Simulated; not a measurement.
# NbCrF6, r2SCAN: a self-consistent calculation at fixed positions

Program: an electronic-structure code (development build), plane waves with its own PAW datasets. The cell is strained, with displaced atoms. It was generated, and needn't be a real material.

## Input

Lengths are in Å, energies in eV and positions fractional. Keys for the starting density, mixing and convergence are left out.

```yaml
crystal:
  lattice:
    - [0.010069, 5.511555, 0.008594]
    - [5.451034, 0.010069, 0.006953]
    - [2.725247, 2.754256, -4.167125]
  atoms:
    - { symbol: Nb, position: [0.001309, 0.982811, 0.017709] }
    - { symbol: Cr, position: [0.515771, 0.52826, 0.99558] }
    - { symbol: F, position: [0.268912, 0.245156, 0.987941] }
    - { symbol: F, position: [0.240022, 0.727341, 0.006485] }
    - { symbol: F, position: [0.786373, 0.743504, 0.973363] }
    - { symbol: F, position: [0.755428, 0.23108, 0.011203] }
    - { symbol: F, position: [0.241764, 0.230886, 0.565859] }
    - { symbol: F, position: [0.789852, 0.812704, 0.426229] }
kpoints:
  mp_grid: { grid: [4, 4, 4], shift: [0.0, 0.0, 0.0] }
magnetization:
  spin_polarized: false
scf:
  occupations: { method: fermi_dirac }
  lower_state_search: "off"
hamiltonian:
  pseudopotentials: { kind: paw }
  xc: r2scan
basis:
  ecutwfc: 500
```

## Result

- Free energy: -12807.2901 eV per cell, -1600.9113 eV per atom (its zero depends on the PAW datasets)
- Energy extrapolated to zero smearing: -12807.1824 eV per cell
- Valence electrons: 69
- k-points at the start of the run: 36
- Spin: not polarised

Electrons near each atom are the smooth valence density's integral over a sphere (radii in Å: Nb 1.40, Cr 1.40, F 0.96). The spheres may overlap, only waves up to 11 Å⁻¹ are summed, and the values aren't ionic charges.

| Atom | Electrons |
|---|---|
| Nb 1 | 12.85 |
| Cr 2 | 13.73 |
| F 3 | 6.79 |
| F 4 | 6.85 |
| F 5 | 6.85 |
| F 6 | 6.81 |
| F 7 | 6.79 |
| F 8 | 6.90 |

Long-wave Fourier components of the smooth valence density, as its integral over the cell times exp(-iG·r), in electrons:

| h k l | d, Å | Re | Im |
|---|---|---|---|
| 1 0 0 | 4.606 | 1.06 | 0.66 |
| 1 0 1 | 4.593 | 2.30 | -0.52 |
| 0 1 0 | 4.570 | 0.92 | 2.38 |
| 0 1 1 | 4.559 | -0.75 | 1.29 |
| 0 0 1 | 4.175 | 33.1 | -0.08 |
| 1 1 1 | 3.883 | 30.4 | -4.01 |
| 1 -1 0 | 3.869 | 30.7 | -0.77 |
| 1 1 0 | 2.849 | 5.46 | 3.42 |
| 1 -1 -1 | 2.838 | 4.66 | -2.47 |
| 1 1 2 | 2.837 | 5.75 | -1.77 |
| 1 -1 1 | 2.837 | 6.16 | -0.11 |
| 2 0 1 | 2.756 | 4.39 | -1.46 |
| 0 2 1 | 2.725 | 3.93 | -8.89 |
| 1 0 -1 | 2.488 | -6.97 | 2.07 |

This state isn't known to be the ground state.
